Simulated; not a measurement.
# Ta2S5, revPBE0: a self-consistent calculation at fixed positions

Program: an electronic-structure code (development build), plane waves with its own PAW datasets. The cell is a known structure type with other elements put in, then strained and with its atoms displaced. It was generated, and needn't be a real material.

## Input

Lengths are in Å, energies in eV and positions fractional. Keys for the starting density, mixing and convergence are left out.

```yaml
crystal:
  lattice:
    - [3.437404, 3.153646, -0.127556]
    - [3.211293, -2.90222, -0.119752]
    - [2.589461, 0.097205, -7.324229]
  atoms:
    - { symbol: Ta, position: [0.228576, 0.201696, 0.736859] }
    - { symbol: Ta, position: [0.763642, 0.779203, 0.268732] }
    - { symbol: S, position: [0.334773, 0.039934, 0.066527] }
    - { symbol: S, position: [0.964426, 0.646033, 0.93775] }
    - { symbol: S, position: [0.764926, 0.426495, 0.645057] }
    - { symbol: S, position: [0.619332, 0.239556, 0.323207] }
    - { symbol: S, position: [0.196215, 0.79695, 0.506496] }
kpoints:
  mp_grid: { grid: [2, 3, 2], shift: [0, 0, 0] }
magnetization:
  spin_polarized: false
scf:
  occupations: { method: fermi_dirac }
hamiltonian:
  pseudopotentials: { kind: paw }
  xc: revpbe0
basis:
  ecutwfc: 420
```

## Result

The hybrid ran on the mesh above. Its free energy and density were then corrected to a 4×4×3 mesh, by adding the change that a revPBE run showed between the two meshes.

- Free energy: -24397.2026 eV per cell, -3485.3147 eV per atom (its zero depends on the PAW datasets)
- Valence electrons: 56
- k-points at the start of the run: 8
- Spin: not polarised

Electrons near each atom are the smooth valence density's integral over a sphere (radii in Å: Ta 1.40, S 1.32). The spheres may overlap, only waves up to 11 Å⁻¹ are summed, and the values aren't ionic charges.

| Atom | Electrons |
|---|---|
| Ta 1 | 10.69 |
| Ta 2 | 11.02 |
| S 3 | 5.23 |
| S 4 | 5.26 |
| S 5 | 5.36 |
| S 6 | 5.69 |
| S 7 | 5.28 |

Long-wave Fourier components of the smooth valence density, as its integral over the cell times exp(-iG·r), in electrons:

| h k l | d, Å | Re | Im |
|---|---|---|---|
| 0 0 1 | 7.223 | -3.24 | -0.45 |
| 1 0 0 | 4.479 | 2.57 | 0.48 |
| 1 0 1 | 4.360 | 16.5 | 3.16 |
| 0 1 0 | 4.175 | 3.42 | 0.50 |
| 0 1 1 | 4.082 | 14.1 | -3.60 |
| 0 0 2 | 3.611 | -9.83 | -0.43 |
| 1 0 -1 | 3.422 | -11.6 | -6.80 |
| 1 1 1 | 3.313 | 0.10 | 0.10 |
| 0 1 -1 | 3.277 | -9.18 | 4.06 |
| 1 0 2 | 3.267 | -2.54 | -5.12 |
| 0 1 2 | 3.147 | -4.85 | 5.18 |
| 1 1 0 | 3.087 | -10.7 | -1.53 |
| 1 -1 0 | 3.022 | 5.57 | -10.8 |
| 1 1 2 | 2.940 | 3.03 | 0.06 |

This state isn't known to be the ground state.
